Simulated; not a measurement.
# CoC2N2S2, PBE +U with spin-orbit coupling: a self-consistent calculation at fixed positions

Program: an electronic-structure code (development build), plane waves with its own PAW datasets. The cell is a known structure type with other elements put in, at an estimated volume. It was generated, and needn't be a real material.

## Input

Lengths are in Å, energies in eV and positions fractional. Keys for the starting density, mixing and convergence are left out.

```yaml
crystal:
  lattice:
    - [0.0, 3.73024281, 0.0]
    - [5.29829988, -1.86512091, 0.0]
    - [1.59532195, 0.0, -5.9380532]
  atoms:
    - { symbol: Co, position: [0.0, 0.0, 0.0], spin: 3, spin_axis: [-0.10953, 0.54773, 0.82945] }
    - { symbol: C, position: [0.75861, 0.51722, 0.778] }
    - { symbol: C, position: [0.24139, 0.48278, 0.222] }
    - { symbol: "N", position: [0.85963, 0.71926, 0.82342] }
    - { symbol: "N", position: [0.14037, 0.28074, 0.17658] }
    - { symbol: S, position: [0.6103, 0.2206, 0.7332] }
    - { symbol: S, position: [0.3897, 0.7794, 0.2668] }
kpoints:
  mp_grid: { grid: [5, 4, 3], shift: [0.5, 0.5, 0.5] }
magnetization:
  noncollinear: true
  spin_orbit: true
scf:
  occupations: { method: fermi_dirac }
hamiltonian:
  pseudopotentials: { kind: paw_fr }
  xc: pbe
  hubbard:
    projectors: all-electron-ortho-atomic
    sites: [{ species: Co, l: d, u_eff: 3.72 }]
basis:
  ecutwfc: 420
```

## Result

- Free energy: -8197.4681 eV per cell, -1171.0669 eV per atom (its zero depends on the PAW datasets)
- Energy extrapolated to zero smearing: -8197.4680 eV per cell
- Valence electrons: 47
- k-points at the start of the run: 30
- Spin: spinor wavefunctions
- Total spin moment of the cell: about (-0.9, 0.0, 2.9) μB

Electrons near each atom are the smooth valence density's integral over a sphere (radii in Å: Co 1.39, C 1.06, N 1.02, S 1.32). The spheres may overlap, only waves up to 11 Å⁻¹ are summed, and the values aren't ionic charges. The spin moments are the program's own, under a smooth weight round each atom that overlaps its neighbours', so an atom can show some of a neighbour's spin and they needn't add up to the total.

| Atom | Electrons | Spin moment (x, y, z), μB |
|---|---|---|
| Co 1 | 16.27 | -0.74, -0.02, 2.37 |
| C 2 | 4.79 | -0.01, 0.00, 0.04 |
| C 3 | 4.79 | -0.01, 0.00, 0.04 |
| N 4 | 5.33 | -0.04, 0.00, 0.12 |
| N 5 | 5.33 | -0.04, 0.00, 0.12 |
| S 6 | 5.65 | -0.03, 0.00, 0.09 |
| S 7 | 5.65 | -0.03, 0.00, 0.09 |

Eigenvalues of the Hubbard occupation matrices (spin and orbital together):

- Co 1 3d: 0.04 0.17 0.18 0.97 0.98 0.99 0.99 0.99 0.99 1.00

Long-wave Fourier components of the smooth valence density, as its integral over the cell times exp(-iG·r), in electrons:

| h k l | d, Å | Re | Im |
|---|---|---|---|
| 0 0 1 | 5.938 | 19.6 | 0.00 |
| 0 1 0 | 5.117 | 8.56 | 0.00 |
| 0 1 1 | 4.496 | 12.6 | 0.00 |
| 1 0 0 | 3.505 | 13.4 | 0.00 |
| 1 -1 0 | 3.505 | 13.4 | 0.00 |
| 0 1 -1 | 3.458 | 12.4 | 0.00 |
| 1 0 1 | 3.143 | 2.23 | 0.00 |
| 1 -1 -1 | 3.143 | 2.23 | 0.00 |
| 0 0 2 | 2.969 | -0.57 | 0.00 |
| 0 1 2 | 2.918 | 9.90 | 0.00 |
| 1 0 -1 | 2.907 | 26.3 | 0.00 |
| 1 -1 1 | 2.907 | 26.3 | 0.00 |
| 0 2 1 | 2.608 | 14.5 | 0.00 |
| 0 2 0 | 2.558 | 5.75 | 0.00 |

This state isn't known to be the ground state.
